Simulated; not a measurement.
# Li2GeTeC6, PBE: a self-consistent calculation at fixed positions

Program: an electronic-structure code (development build), plane waves with its own PAW datasets. The cell is a known structure type with other elements put in, at an estimated volume. It was generated, and needn't be a real material.

## Input

Lengths are in Å, energies in eV and positions fractional. Keys for the starting density, mixing and convergence are left out.

```yaml
crystal:
  lattice:
    - [2.513037, 4.352704, 0.0]
    - [-2.513037, 4.352704, 0.0]
    - [0.0, -2.901803, 4.807093]
  atoms:
    - { symbol: Li, position: [0.30167, 0.30167, 0.90501] }
    - { symbol: Li, position: [0.03233, 0.03233, 0.09699] }
    - { symbol: Ge, position: [0.50701, 0.50701, 0.52103] }
    - { symbol: Te, position: [0.82695, 0.82695, 0.48085] }
    - { symbol: C, position: [0.873, 0.617, 0.725] }
    - { symbol: C, position: [0.235, 0.873, 0.725] }
    - { symbol: C, position: [0.617, 0.235, 0.725] }
    - { symbol: C, position: [0.103, 0.455, 0.275] }
    - { symbol: C, position: [0.717, 0.103, 0.275] }
    - { symbol: C, position: [0.455, 0.717, 0.275] }
kpoints:
  mp_grid: { grid: [4, 4, 4], shift: [0.0, 0.0, 0.0] }
magnetization:
  spin_polarized: false
scf:
  occupations: { method: fermi_dirac, width: 0.0217 }
  lower_state_search: "off"
hamiltonian:
  pseudopotentials: { kind: paw }
  xc: pbe
basis:
  ecutwfc: 420
```

## Result

- Free energy: -13161.5642 eV per cell, -1316.1564 eV per atom (its zero depends on the PAW datasets)
- Energy extrapolated to zero smearing: -13161.5607 eV per cell
- Valence electrons: 60
- k-points at the start of the run: 14
- Spin: not polarised

Electrons near each atom are the smooth valence density's integral over a sphere (radii in Å: Li 1.40, Ge 1.40, Te 1.40, C 1.06). The spheres may overlap, only waves up to 11 Å⁻¹ are summed, and the values aren't ionic charges.

| Atom | Electrons |
|---|---|
| Li 1 | 3.35 |
| Li 2 | 3.43 |
| Ge 3 | 14.79 |
| Te 4 | 15.82 |
| C 5 | 3.75 |
| C 6 | 3.75 |
| C 7 | 3.75 |
| C 8 | 3.75 |
| C 9 | 3.75 |
| C 10 | 3.75 |

Long-wave Fourier components of the smooth valence density, as its integral over the cell times exp(-iG·r), in electrons:

| h k l | d, Å | Re | Im |
|---|---|---|---|
| 0 0 1 | 4.807 | -23.1 | 0.03 |
| 1 0 0 | 4.167 | -5.23 | 9.61 |
| 1 1 -1 | 4.167 | -5.23 | -9.61 |
| 0 1 0 | 4.167 | -5.23 | 9.61 |
| 1 0 -1 | 3.726 | 5.69 | -9.77 |
| 0 1 -1 | 3.726 | 5.69 | -9.77 |
| 1 1 0 | 3.726 | 5.69 | 9.77 |
| 1 1 -2 | 2.777 | 7.20 | 12.1 |
| 0 1 1 | 2.777 | 7.20 | -12.1 |
| 1 0 1 | 2.777 | 7.20 | -12.1 |
| 1 -1 0 | 2.513 | 14.7 | 0.04 |
| 2 1 -1 | 2.513 | 14.7 | -0.04 |
| 1 2 -1 | 2.513 | 14.7 | 0.04 |
| 0 1 -2 | 2.404 | -3.67 | 4.59 |

This state isn't known to be the ground state.
